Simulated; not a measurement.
# PdYbSb2O4, revPBE: a self-consistent calculation at fixed positions

Program: an electronic-structure code (development build), plane waves with its own PAW datasets. The cell is a known structure type with other elements put in, at an estimated volume. It was generated, and needn't be a real material.

## Input

Lengths are in Å, energies in eV and positions fractional. Keys for the starting density, mixing and convergence are left out.

```yaml
crystal:
  lattice:
    - [3.553895, 0.0, 0.0]
    - [0.0, 3.553895, 0.0]
    - [0.0, 0.0, 8.756797]
  atoms:
    - { symbol: Pd, position: [0.0, 0.0, 0.5] }
    - { symbol: Yb, position: [0.0, 0.0, 0.0] }
    - { symbol: Sb, position: [0.5, 0.5, 0.7429] }
    - { symbol: Sb, position: [0.5, 0.5, 0.2571] }
    - { symbol: O, position: [0.5, 0.0, 0.862] }
    - { symbol: O, position: [0.0, 0.5, 0.862] }
    - { symbol: O, position: [0.5, 0.0, 0.138] }
    - { symbol: O, position: [0.0, 0.5, 0.138] }
kpoints:
  mp_grid: { grid: [5, 5, 2], shift: [0.5, 0.5, 0.0] }
magnetization:
  spin_polarized: false
scf:
  occupations: { method: fermi_dirac }
  lower_state_search: "off"
hamiltonian:
  pseudopotentials: { kind: paw }
  xc: revpbe
basis:
  ecutwfc: 420
```

## Result

- Free energy: -36037.1107 eV per cell, -4504.6388 eV per atom (its zero depends on the PAW datasets)
- Energy extrapolated to zero smearing: -36036.9993 eV per cell
- Valence electrons: 96
- k-points at the start of the run: 12
- Spin: not polarised

Electrons near each atom are the smooth valence density's integral over a sphere (radii in Å: Pd 1.40, Yb 1.40, Sb 1.40, O 0.95). The spheres may overlap, only waves up to 11 Å⁻¹ are summed, and the values aren't ionic charges.

| Atom | Electrons |
|---|---|
| Pd 1 | 17.04 |
| Yb 2 | 22.88 |
| Sb 3 | 13.36 |
| Sb 4 | 13.36 |
| O 5 | 5.89 |
| O 6 | 5.89 |
| O 7 | 5.89 |
| O 8 | 5.89 |

Long-wave Fourier components of the smooth valence density, as its integral over the cell times exp(-iG·r), in electrons:

| h k l | d, Å | Re | Im |
|---|---|---|---|
| 0 0 1 | 8.757 | 19.4 | 0.00 |
| 0 0 2 | 4.378 | 8.53 | 0.00 |
| 0 1 0 | 3.554 | 11.4 | 0.00 |
| 1 0 0 | 3.554 | 11.4 | 0.00 |
| 0 1 1 | 3.293 | 5.88 | 0.00 |
| 0 1 -1 | 3.293 | 5.88 | 0.00 |
| 1 0 1 | 3.293 | 5.88 | 0.00 |
| 1 0 -1 | 3.293 | 5.88 | 0.00 |
| 0 0 3 | 2.919 | -8.02 | 0.00 |
| 0 1 2 | 2.759 | 42.9 | 0.00 |
| 0 1 -2 | 2.759 | 42.9 | 0.00 |
| 1 0 2 | 2.759 | 42.9 | 0.00 |
| 1 0 -2 | 2.759 | 42.9 | 0.00 |
| 1 1 0 | 2.513 | 23.7 | 0.00 |

This state isn't known to be the ground state.
